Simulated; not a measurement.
# CeZn2Mg, PBE: a self-consistent calculation at fixed positions

Program: an electronic-structure code (development build), plane waves with its own PAW datasets. The cell matches entry 2214423 of the Crystallography Open Database, at 1.032 times its volume per atom.

## Input

Lengths are in Å, energies in eV and positions fractional. Keys for the starting density, mixing and convergence are left out.

```yaml
crystal:
  lattice:
    - [0.0, 3.555193, 3.555193]
    - [3.555193, 0.0, 3.555193]
    - [3.555193, 3.555193, 0.0]
  atoms:
    - { symbol: Ce, position: [0.0, 0.0, 0.0] }
    - { symbol: Zn, position: [0.25, 0.25, 0.25] }
    - { symbol: Zn, position: [0.75, 0.75, 0.75] }
    - { symbol: Mg, position: [0.5, 0.5, 0.5] }
kpoints:
  mp_grid: { grid: [5, 5, 5], shift: [0.0, 0.0, 0.0] }
magnetization:
  spin_polarized: false
scf:
  occupations: { method: fermi_dirac }
  lower_state_search: "off"
hamiltonian:
  pseudopotentials: { kind: paw }
  xc: pbe
basis:
  ecutwfc: 420
```

## Result

- Free energy: -15138.6204 eV per cell, -3784.6551 eV per atom (its zero depends on the PAW datasets)
- Energy extrapolated to zero smearing: -15138.5117 eV per cell
- Valence electrons: 46
- k-points at the start of the run: 10
- Spin: not polarised

Electrons near each atom are the smooth valence density's integral over a sphere (radii in Å: Ce 1.40, Zn 1.40, Mg 1.40). The spheres may overlap, only waves up to 11 Å⁻¹ are summed, and the values aren't ionic charges.

| Atom | Electrons |
|---|---|
| Ce 1 | 9.41 |
| Zn 2 | 11.19 |
| Zn 3 | 11.19 |
| Mg 4 | 8.91 |

Long-wave Fourier components of the smooth valence density, as its integral over the cell times exp(-iG·r), in electrons:

| h k l | d, Å | Re | Im |
|---|---|---|---|
| 0 0 1 | 4.105 | -1.15 | 0.00 |
| 0 1 0 | 4.105 | -1.15 | 0.00 |
| 1 0 0 | 4.105 | -1.15 | 0.00 |
| 1 1 1 | 4.105 | -1.15 | 0.00 |
| 0 1 1 | 3.555 | -4.96 | 0.00 |
| 1 0 1 | 3.555 | -4.96 | 0.00 |
| 1 1 0 | 3.555 | -4.96 | 0.00 |
| 0 1 -1 | 2.514 | 24.7 | 0.00 |
| 1 0 -1 | 2.514 | 24.7 | 0.00 |
| 1 1 2 | 2.514 | 24.7 | 0.00 |
| 1 2 1 | 2.514 | 24.7 | 0.00 |
| 1 -1 0 | 2.514 | 24.7 | 0.00 |
| 2 1 1 | 2.514 | 24.7 | 0.00 |
| 0 1 2 | 2.144 | -3.92 | 0.00 |

This state isn't known to be the ground state.
